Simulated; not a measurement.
# NiSnF6, PBE: a self-consistent calculation at fixed positions

Program: an electronic-structure code (development build), plane waves with its own PAW datasets. The cell is strained, with displaced atoms. It was generated, and needn't be a real material.

## Input

Lengths are in Å, energies in eV and positions fractional. Keys for the starting density, mixing and convergence are left out.

```yaml
crystal:
  lattice:
    - [2.544016, 4.388667, 0.000888]
    - [-2.550526, 4.392426, -0.015552]
    - [-2.533717, 1.457853, 4.513448]
  atoms:
    - { symbol: Ni, position: [0.503512, 0.035972, 0.490084] }
    - { symbol: Sn, position: [0.02474, 0.997573, 0.999316] }
    - { symbol: F, position: [0.420034, 0.56557, 0.232238] }
    - { symbol: F, position: [0.012447, 0.169562, 0.253432] }
    - { symbol: F, position: [0.827717, 0.761777, 0.279306] }
    - { symbol: F, position: [0.600007, 0.441417, 0.731676] }
    - { symbol: F, position: [0.963926, 0.812959, 0.753428] }
    - { symbol: F, position: [0.216506, 0.234425, 0.755029] }
kpoints:
  mp_grid: { grid: [4, 5, 4], shift: [0.5, 0.5, 0.5] }
magnetization:
  spin_polarized: false
scf:
  occupations: { method: fermi_dirac }
  lower_state_search: "off"
hamiltonian:
  pseudopotentials: { kind: paw }
  xc: pbe
basis:
  ecutwfc: 420
```

## Result

- Free energy: -16711.6409 eV per cell, -2088.9551 eV per atom (its zero depends on the PAW datasets)
- Energy extrapolated to zero smearing: -16711.4925 eV per cell
- Valence electrons: 74
- k-points at the start of the run: 40
- Spin: not polarised

Electrons near each atom are the smooth valence density's integral over a sphere (radii in Å: Ni 1.38, Sn 1.40, F 0.96). The spheres may overlap, only waves up to 11 Å⁻¹ are summed, and the values aren't ionic charges.

| Atom | Electrons |
|---|---|
| Ni 1 | 16.72 |
| Sn 2 | 13.08 |
| F 3 | 6.76 |
| F 4 | 6.72 |
| F 5 | 6.68 |
| F 6 | 6.69 |
| F 7 | 6.68 |
| F 8 | 6.70 |

Long-wave Fourier components of the smooth valence density, as the integral over the cell of the density times exp(-iG·r), in electrons:

| h k l | d, Å | Re | Im |
|---|---|---|---|
| 0 0 1 | 4.524 | -6.00 | -0.81 |
| 1 0 0 | 4.194 | 0.77 | -0.16 |
| 0 1 1 | 4.185 | 0.84 | 1.49 |
| 1 1 0 | 4.181 | -0.13 | 3.17 |
| 0 1 0 | 3.710 | 18.5 | -2.57 |
| 1 0 -1 | 3.688 | 20.1 | -3.23 |
| 1 1 1 | 3.681 | 19.7 | -6.44 |
| 1 0 1 | 2.693 | 22.0 | -3.25 |
| 1 1 -1 | 2.689 | 23.7 | -3.06 |
| 0 1 2 | 2.680 | 22.4 | 1.26 |
| 1 -1 -1 | 2.547 | 4.87 | 1.39 |
| 1 2 1 | 2.539 | 5.80 | -5.10 |
| 2 1 0 | 2.536 | 6.09 | -2.17 |
| 0 1 -1 | 2.319 | -9.26 | 3.40 |

This state isn't known to be the ground state. Spin polarisation was switched off, and a magnetic state may lie much lower.
